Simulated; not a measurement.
# SmBr3, PBE: a self-consistent calculation at fixed positions

Program: an electronic-structure code (development build), plane waves with its own PAW datasets. The cell is a known structure type with other elements put in, at an estimated volume. It was generated, and needn't be a real material.

## Input

Lengths are in Å, energies in eV and positions fractional. Keys for the starting density, mixing and convergence are left out.

```yaml
crystal:
  lattice:
    - [4.97099, 0.0, 0.0]
    - [0.0, 4.97099, 0.0]
    - [0.0, 0.0, 4.97099]
  atoms:
    - { symbol: Sm, position: [0.0, 0.0, 0.0] }
    - { symbol: Br, position: [0.0, 0.5, 0.5] }
    - { symbol: Br, position: [0.5, 0.0, 0.5] }
    - { symbol: Br, position: [0.5, 0.5, 0.0] }
kpoints:
  mp_grid: { grid: [4, 4, 4], shift: [0.5, 0.5, 0.5] }
magnetization:
  spin_polarized: false
scf:
  occupations: { method: fermi_dirac }
  lower_state_search: "off"
hamiltonian:
  pseudopotentials: { kind: paw }
  xc: pbe
basis:
  ecutwfc: 420
```

## Result

- Free energy: -16594.3235 eV per cell, -4148.5809 eV per atom (its zero depends on the PAW datasets)
- Energy extrapolated to zero smearing: -16593.8584 eV per cell
- Valence electrons: 37
- k-points at the start of the run: 4
- Spin: not polarised

Electrons near each atom are the smooth valence density's integral over a sphere (radii in Å: Sm 1.40, Br 1.40). The spheres may overlap, only waves up to 11 Å⁻¹ are summed, and the values aren't ionic charges.

| Atom | Electrons |
|---|---|
| Sm 1 | 13.41 |
| Br 2 | 6.00 |
| Br 3 | 6.00 |
| Br 4 | 6.00 |

Long-wave Fourier components of the smooth valence density, as its integral over the cell times exp(-iG·r), in electrons:

| h k l | d, Å | Re | Im |
|---|---|---|---|
| 0 0 1 | 4.971 | 6.80 | 0.00 |
| 0 1 0 | 4.971 | 6.80 | 0.00 |
| 1 0 0 | 4.971 | 6.80 | 0.00 |
| 0 1 1 | 3.515 | 6.18 | 0.00 |
| 0 1 -1 | 3.515 | 6.18 | 0.00 |
| 1 0 1 | 3.515 | 6.18 | 0.00 |
| 1 0 -1 | 3.515 | 6.18 | 0.00 |
| 1 1 0 | 3.515 | 6.18 | 0.00 |
| 1 -1 0 | 3.515 | 6.18 | 0.00 |
| 1 1 1 | 2.870 | 16.2 | 0.00 |
| 1 1 -1 | 2.870 | 16.2 | 0.00 |
| 1 -1 1 | 2.870 | 16.2 | 0.00 |
| 1 -1 -1 | 2.870 | 16.2 | 0.00 |
| 0 0 2 | 2.486 | 12.6 | 0.00 |

This state isn't known to be the ground state.
